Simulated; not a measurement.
# Mg2C6Ge2, a composed functional: a self-consistent calculation at fixed positions

Program: an electronic-structure code (development build), plane waves with its own PAW datasets. The cell is a crystal's, with a point defect. It was generated, and needn't be a real material.

## Input

Lengths are in Å, energies in eV and positions fractional. Keys for the starting density, mixing and convergence are left out.

```yaml
crystal:
  lattice:
    - [2.535155, 4.324968, -0.086791]
    - [-2.551136, 4.334195, 0.008695]
    - [-2.634401, 1.40597, 4.707597]
  atoms:
    - { symbol: Mg, position: [0.362811, 0.279294, 0.064771] }
    - { symbol: Mg, position: [0.642255, 0.713123, 0.914919] }
    - { symbol: C, position: [0.153274, 0.703433, 0.459106] }
    - { symbol: Ge, position: [0.849102, 0.322652, 0.527406] }
    - { symbol: C, position: [0.56538, 0.226066, 0.72822] }
    - { symbol: Ge, position: [0.203838, 0.847298, 0.728624] }
    - { symbol: C, position: [0.956291, 0.474113, 0.738767] }
    - { symbol: C, position: [0.4467, 0.767371, 0.275266] }
    - { symbol: C, position: [0.774293, 0.171665, 0.27027] }
    - { symbol: C, position: [0.044752, 0.504763, 0.28394] }
kpoints:
  mp_grid: { grid: [4, 5, 4], shift: [0.5, 0.0, 0.5] }
magnetization:
  spin_polarized: false
scf:
  occupations: { method: fermi_dirac }
  lower_state_search: "off"
hamiltonian:
  pseudopotentials: { kind: paw }
  xc: { exchange: r2scan, correlation: pbe }
basis:
  ecutwfc: 500
```

## Result

- Free energy: -13938.8547 eV per cell, -1393.8855 eV per atom (its zero depends on the PAW datasets)
- Energy extrapolated to zero smearing: -13938.7809 eV per cell
- Valence electrons: 72
- k-points at the start of the run: 40
- Spin: not polarised

Electrons near each atom are the smooth valence density's integral over a sphere (radii in Å: Mg 1.40, C 1.06, Ge 1.40). The spheres may overlap, only waves up to 11 Å⁻¹ are summed, and the values aren't ionic charges.

| Atom | Electrons |
|---|---|
| Mg 1 | 9.97 |
| Mg 2 | 10.05 |
| C 3 | 3.66 |
| Ge 4 | 15.39 |
| C 5 | 3.56 |
| Ge 6 | 14.13 |
| C 7 | 3.68 |
| C 8 | 3.62 |
| C 9 | 3.60 |
| C 10 | 3.62 |

Long-wave Fourier components of the smooth valence density, as its integral over the cell times exp(-iG·r), in electrons:

| h k l | d, Å | Re | Im |
|---|---|---|---|
| 0 0 1 | 4.670 | -3.27 | 10.6 |
| 0 1 1 | 4.219 | -7.70 | 9.86 |
| 1 1 0 | 4.157 | 6.30 | -10.7 |
| 1 0 0 | 4.128 | 1.64 | -0.68 |
| 1 0 -1 | 3.783 | -19.0 | -8.60 |
| 0 1 0 | 3.682 | -5.97 | -1.26 |
| 1 1 1 | 3.653 | -7.56 | 15.4 |
| 0 1 2 | 2.770 | -21.9 | -13.9 |
| 1 1 -1 | 2.747 | -21.8 | 0.24 |
| 1 0 1 | 2.680 | -12.7 | -2.36 |
| 1 -1 -1 | 2.542 | 13.6 | 3.54 |
| 1 2 1 | 2.514 | 13.7 | 4.71 |
| 2 1 0 | 2.505 | 17.8 | -8.37 |
| 1 0 -2 | 2.405 | 4.91 | 12.3 |

This state isn't known to be the ground state.
